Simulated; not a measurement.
# Tl4Hf2S6, RPBE with spin-orbit coupling: a self-consistent calculation at fixed positions

Program: an electronic-structure code (development build), plane waves with its own PAW datasets. The cell is a known structure type with other elements put in, then strained and with its atoms displaced. It was generated, and needn't be a real material.

## Input

Lengths are in Å, energies in eV and positions fractional. Keys for the starting density, mixing and convergence are left out.

```yaml
crystal:
  lattice:
    - [7.845688, -0.063847, 0.068398]
    - [-0.030389, 3.855222, -0.040206]
    - [-1.234162, -0.09835, 10.347194]
  atoms:
    - { symbol: Tl, position: [0.080755, 0.249581, 0.653654] }
    - { symbol: Tl, position: [0.927168, 0.759445, 0.338426] }
    - { symbol: Tl, position: [0.746809, 0.265069, 0.9954] }
    - { symbol: Tl, position: [0.25214, 0.728804, 0.989351] }
    - { symbol: Hf, position: [0.403855, 0.250286, 0.333594] }
    - { symbol: Hf, position: [0.589873, 0.740784, 0.659513] }
    - { symbol: S, position: [0.130484, 0.288112, 0.191802] }
    - { symbol: S, position: [0.861342, 0.778002, 0.811469] }
    - { symbol: S, position: [0.439065, 0.231397, 0.781142] }
    - { symbol: S, position: [0.54459, 0.751015, 0.212846] }
    - { symbol: S, position: [0.683211, 0.259595, 0.514421] }
    - { symbol: S, position: [0.31041, 0.775552, 0.475324] }
kpoints:
  mp_grid: { grid: [3, 5, 2], shift: [0.5, 0.5, 0.5] }
magnetization:
  noncollinear: true
  spin_orbit: true
scf:
  occupations: { method: fermi_dirac, width: 0.1071 }
hamiltonian:
  pseudopotentials: { kind: paw_fr }
  xc: rpbe
basis:
  ecutwfc: 420
```

## Result

- Free energy: -82928.7754 eV per cell, -6910.7313 eV per atom (its zero depends on the PAW datasets)
- Energy extrapolated to zero smearing: -82928.7746 eV per cell
- Valence electrons: 140
- k-points at the start of the run: 15
- Spin: spinor wavefunctions, with every site's spin moment under 0.01 μB

Electrons near each atom are the smooth valence density's integral over a sphere (radii in Å: Tl 1.40, Hf 1.40, S 1.32). The spheres may overlap, only waves up to 11 Å⁻¹ are summed, and the values aren't ionic charges.

| Atom | Electrons |
|---|---|
| Tl 1 | 11.17 |
| Tl 2 | 11.18 |
| Tl 3 | 11.19 |
| Tl 4 | 11.17 |
| Hf 5 | 23.84 |
| Hf 6 | 23.78 |
| S 7 | 5.33 |
| S 8 | 5.31 |
| S 9 | 5.33 |
| S 10 | 5.34 |
| S 11 | 5.42 |
| S 12 | 5.44 |

Long-wave Fourier components of the smooth valence density, as its integral over the cell times exp(-iG·r), in electrons:

| h k l | d, Å | Re | Im |
|---|---|---|---|
| 0 0 1 | 10.356 | -19.5 | -0.11 |
| 1 0 0 | 7.798 | -27.2 | -1.71 |
| 1 0 -1 | 6.587 | 31.6 | 1.03 |
| 1 0 1 | 5.924 | -4.48 | 0.11 |
| 0 0 2 | 5.178 | -14.4 | 1.06 |
| 1 0 -2 | 4.550 | -2.89 | 0.44 |
| 1 0 2 | 4.110 | 20.6 | 2.51 |
| 2 0 0 | 3.899 | 7.76 | 0.38 |
| 0 1 0 | 3.854 | -2.00 | -0.06 |
| 2 0 -1 | 3.789 | -56.3 | 2.14 |
| 0 1 -1 | 3.637 | 16.2 | -0.32 |
| 0 1 1 | 3.588 | -19.8 | 0.07 |
| 2 0 1 | 3.523 | 7.68 | 0.04 |
| 1 -1 0 | 3.481 | 14.0 | 0.38 |

This state isn't known to be the ground state.
